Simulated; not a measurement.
# I8O4V16, r2SCAN: a self-consistent calculation at fixed positions

Program: an electronic-structure code (development build), plane waves with its own PAW datasets. The cell is disordered. It was generated, and needn't be a real material.

## Input

Lengths are in Å, energies in eV and positions fractional. Keys for the starting density, mixing and convergence are left out.

```yaml
crystal:
  lattice:
    - [8.914114, 0.790802, -0.006207]
    - [0.310018, 8.872302, 1.063886]
    - [2.484306, 0.263498, 8.776831]
  atoms:
    - { symbol: I, position: [0.378544, 0.634936, 0.33528] }
    - { symbol: I, position: [0.576636, 0.347044, 0.320284] }
    - { symbol: I, position: [0.268277, 0.470094, 0.7743] }
    - { symbol: I, position: [0.593335, 0.099156, 0.568325] }
    - { symbol: I, position: [0.170198, 0.140552, 0.044532] }
    - { symbol: I, position: [0.725336, 0.638743, 0.321043] }
    - { symbol: I, position: [0.580275, 0.571071, 0.888038] }
    - { symbol: I, position: [0.272501, 0.230285, 0.58473] }
    - { symbol: O, position: [0.403722, 0.166461, 0.128003] }
    - { symbol: O, position: [0.127852, 0.973217, 0.28973] }
    - { symbol: O, position: [0.572041, 0.305986, 0.06135] }
    - { symbol: O, position: [0.76347, 0.732621, 0.696997] }
    - { symbol: V, position: [0.404153, 0.925642, 0.858133] }
    - { symbol: V, position: [0.691807, 0.135262, 0.85233] }
    - { symbol: V, position: [0.960244, 0.332018, 0.842678] }
    - { symbol: V, position: [0.159751, 0.841722, 0.548928] }
    - { symbol: V, position: [0.480696, 0.713998, 0.603651] }
    - { symbol: V, position: [0.861537, 0.879111, 0.431279] }
    - { symbol: V, position: [0.950879, 0.380161, 0.207913] }
    - { symbol: V, position: [0.300097, 0.445406, 0.122046] }
    - { symbol: V, position: [0.971685, 0.159786, 0.52722] }
    - { symbol: V, position: [0.688286, 0.811419, 0.024774] }
    - { symbol: V, position: [0.490619, 0.968289, 0.326815] }
    - { symbol: V, position: [0.806005, 0.102249, 0.150134] }
    - { symbol: V, position: [0.024312, 0.978674, 0.856618] }
    - { symbol: V, position: [0.04481, 0.717866, 0.123005] }
    - { symbol: V, position: [0.687654, 0.407419, 0.601421] }
    - { symbol: V, position: [0.00505, 0.550866, 0.533583] }
kpoints:
  mp_grid: { grid: [2, 2, 2], shift: [0.5, 0.5, 0.5] }
magnetization:
  spin_polarized: false
scf:
  occupations: { method: fermi_dirac, width: 0.0471 }
  lower_state_search: "off"
hamiltonian:
  pseudopotentials: { kind: paw }
  xc: r2scan
basis:
  ecutwfc: 500
```

## Result

- Free energy: -109117.9556 eV per cell, -3897.0698 eV per atom (its zero depends on the PAW datasets)
- Energy extrapolated to zero smearing: -109117.7631 eV per cell
- Valence electrons: 368
- k-points at the start of the run: 4
- Spin: not polarised

Electrons near each atom are the smooth valence density's integral over a sphere (radii in Å: I 1.40, O 0.95, V 1.40). The spheres may overlap, only waves up to 11 Å⁻¹ are summed, and the values aren't ionic charges.

| Atom | Electrons |
|---|---|
| I 1 | 15.12 |
| I 2 | 15.17 |
| I 3 | 15.08 |
| I 4 | 15.12 |
| I 5 | 14.98 |
| I 6 | 15.12 |
| I 7 | 15.00 |
| I 8 | 15.12 |
| O 9 | 5.38 |
| O 10 | 5.39 |
| O 11 | 5.41 |
| O 12 | 5.39 |
| V 13 | 11.51 |
| V 14 | 11.52 |
| V 15 | 11.53 |
| V 16 | 11.53 |
| V 17 | 11.64 |
| V 18 | 11.53 |
| V 19 | 11.58 |
| V 20 | 11.50 |
| V 21 | 11.49 |
| V 22 | 11.51 |
| V 23 | 11.49 |
| V 24 | 11.53 |
| V 25 | 11.55 |
| V 26 | 11.48 |
| V 27 | 11.63 |
| V 28 | 11.47 |

Long-wave Fourier components of the smooth valence density, as its integral over the cell times exp(-iG·r), in electrons:

| h k l | d, Å | Re | Im |
|---|---|---|---|
| 0 1 0 | 8.805 | -2.47 | -15.3 |
| 0 0 1 | 8.710 | -16.5 | -6.94 |
| 1 0 0 | 8.578 | -18.2 | 11.0 |
| 1 0 1 | 7.102 | 17.3 | -6.32 |
| 0 1 1 | 6.619 | 13.9 | -8.82 |
| 1 1 0 | 6.422 | 9.73 | -5.03 |
| 1 1 1 | 6.060 | 8.36 | -4.42 |
| 1 -1 0 | 5.900 | 20.1 | 11.7 |
| 0 1 -1 | 5.838 | -4.53 | -18.4 |
| 1 0 -1 | 5.446 | -3.01 | -5.38 |
| 1 -1 1 | 5.115 | 0.52 | 13.1 |
| 1 -1 -1 | 4.683 | 32.7 | 17.9 |
| 1 1 -1 | 4.582 | -15.3 | -1.82 |
| 0 2 0 | 4.402 | 2.79 | -14.5 |

This state isn't known to be the ground state.
